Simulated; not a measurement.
# Se4HgIn2, r2SCAN: a self-consistent calculation at fixed positions

Program: an electronic-structure code (development build), plane waves with its own PAW datasets. The cell matches entry 1537377 of the Crystallography Open Database, at 1.037 times its volume per atom.

## Input

Lengths are in Å, energies in eV and positions fractional. Keys for the starting density, mixing and convergence are left out.

```yaml
crystal:
  lattice:
    - [0.0, 5.83358, 0.0]
    - [5.83358, 0.0, 0.0]
    - [2.91679, 2.91679, -5.971222]
  atoms:
    - { symbol: Se, position: [0.367, 0.407, 0.726] }
    - { symbol: Se, position: [0.593, 0.093, 0.274] }
    - { symbol: Se, position: [0.907, 0.867, 0.726] }
    - { symbol: Se, position: [0.133, 0.633, 0.274] }
    - { symbol: Hg, position: [0.0, 0.0, 0.0] }
    - { symbol: In, position: [0.75, 0.25, 0.5] }
    - { symbol: In, position: [0.5, 0.5, 0.0] }
kpoints:
  mp_grid: { grid: [4, 4, 3], shift: [0.5, 0.5, 0.0] }
magnetization:
  spin_polarized: false
scf:
  occupations: { method: gaussian, width: 0.1892 }
  lower_state_search: "off"
hamiltonian:
  pseudopotentials: { kind: paw }
  xc: r2scan
basis:
  ecutwfc: 500
```

## Result

- Free energy: -46968.0849 eV per cell, -6709.7264 eV per atom (its zero depends on the PAW datasets)
- Energy extrapolated to zero smearing: -46968.0849 eV per cell
- Valence electrons: 110
- k-points at the start of the run: 24
- Spin: not polarised

Electrons near each atom are the smooth valence density's integral over a sphere (radii in Å: Se 1.40, Hg 1.40, In 1.40). The spheres may overlap, only waves up to 11 Å⁻¹ are summed, and the values aren't ionic charges.

| Atom | Electrons |
|---|---|
| Se 1 | 15.04 |
| Se 2 | 15.04 |
| Se 3 | 15.04 |
| Se 4 | 15.04 |
| Hg 5 | 18.64 |
| In 6 | 11.48 |
| In 7 | 11.43 |

Long-wave Fourier components of the smooth valence density, as its integral over the cell times exp(-iG·r), in electrons:

| h k l | d, Å | Re | Im |
|---|---|---|---|
| 0 0 1 | 5.971 | 8.83 | 0.00 |
| 0 1 0 | 5.242 | 6.40 | -5.11 |
| 0 1 1 | 5.242 | 6.40 | 5.11 |
| 1 0 0 | 5.242 | 6.40 | 5.11 |
| 1 0 1 | 5.242 | 6.40 | -5.11 |
| 1 1 1 | 4.125 | 14.4 | 0.00 |
| 1 -1 0 | 4.125 | 14.4 | 0.00 |
| 1 1 0 | 3.394 | 30.4 | 45.8 |
| 1 1 2 | 3.394 | 30.4 | -45.8 |
| 1 -1 1 | 3.394 | 30.4 | 45.8 |
| 1 -1 -1 | 3.394 | 30.4 | -45.8 |
| 0 1 2 | 3.288 | 5.36 | -11.0 |
| 0 1 -1 | 3.288 | 5.36 | 11.0 |
| 1 0 2 | 3.288 | 5.36 | 11.0 |

This state isn't known to be the ground state.
